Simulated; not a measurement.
# BiNaF6, a composed functional: a self-consistent calculation at fixed positions

Program: an electronic-structure code (development build), plane waves with its own PAW datasets. The cell is strained, with displaced atoms. It was generated, and needn't be a real material.

## Input

Lengths are in Å, energies in eV and positions fractional. Keys for the starting density, mixing and convergence are left out.

```yaml
crystal:
  lattice:
    - [5.455383, -0.002165, 0.029214]
    - [-2.729567, 4.759472, -0.005096]
    - [0.028248, -3.162107, 5.076697]
  atoms:
    - { symbol: Bi, position: [0.016313, 0.028128, 0.003187] }
    - { symbol: Na, position: [0.486911, 0.982069, 0.499248] }
    - { symbol: F, position: [0.403521, 0.218423, 0.241836] }
    - { symbol: F, position: [0.011535, 0.433264, 0.257711] }
    - { symbol: F, position: [0.813612, 0.855991, 0.244839] }
    - { symbol: F, position: [0.58848, 0.781378, 0.770553] }
    - { symbol: F, position: [0.953537, 0.531326, 0.731822] }
    - { symbol: F, position: [0.203007, 0.151535, 0.759598] }
kpoints:
  mp_grid: { grid: [4, 5, 4], shift: [0.5, 0.5, 0.0] }
magnetization:
  spin_polarized: false
scf:
  occupations: { method: fermi_dirac }
  lower_state_search: "off"
hamiltonian:
  pseudopotentials: { kind: paw }
  xc: { exchange: { slater: 0.33, pbe: 0.67 }, correlation: pbesol }
basis:
  ecutwfc: 420
```

## Result

- Free energy: -18567.4037 eV per cell, -2320.9255 eV per atom (its zero depends on the PAW datasets)
- Energy extrapolated to zero smearing: -18567.4037 eV per cell
- Valence electrons: 66
- k-points at the start of the run: 40
- Spin: not polarised

Electrons near each atom are the smooth valence density's integral over a sphere (radii in Å: Bi 1.40, Na 1.40, F 0.96). The spheres may overlap, only waves up to 11 Å⁻¹ are summed, and the values aren't ionic charges.

| Atom | Electrons |
|---|---|
| Bi 1 | 13.03 |
| Na 2 | 8.18 |
| F 3 | 6.64 |
| F 4 | 6.64 |
| F 5 | 6.63 |
| F 6 | 6.62 |
| F 7 | 6.58 |
| F 8 | 6.68 |

Long-wave Fourier components of the smooth valence density, as the integral over the cell of the density times exp(-iG·r), in electrons:

| h k l | d, Å | Re | Im |
|---|---|---|---|
| 0 0 1 | 5.083 | 4.14 | -0.33 |
| 0 1 -1 | 4.537 | 10.6 | -1.39 |
| 1 0 0 | 4.533 | 9.11 | -0.74 |
| 1 -1 0 | 4.512 | 8.59 | 0.78 |
| 0 1 0 | 4.044 | 15.0 | -2.33 |
| 1 -1 1 | 4.035 | 16.9 | 0.47 |
| 1 0 -1 | 4.000 | 12.6 | 0.69 |
| 1 0 1 | 2.985 | 15.0 | -1.35 |
| 0 1 -2 | 2.969 | 16.3 | 0.02 |
| 1 -1 -1 | 2.959 | 17.5 | 1.33 |
| 1 -2 1 | 2.743 | 2.40 | 1.45 |
| 1 1 -1 | 2.741 | -1.66 | -0.15 |
| 2 -1 0 | 2.728 | -2.53 | -1.19 |
| 1 -1 2 | 2.572 | -6.36 | 1.68 |

This state isn't known to be the ground state.
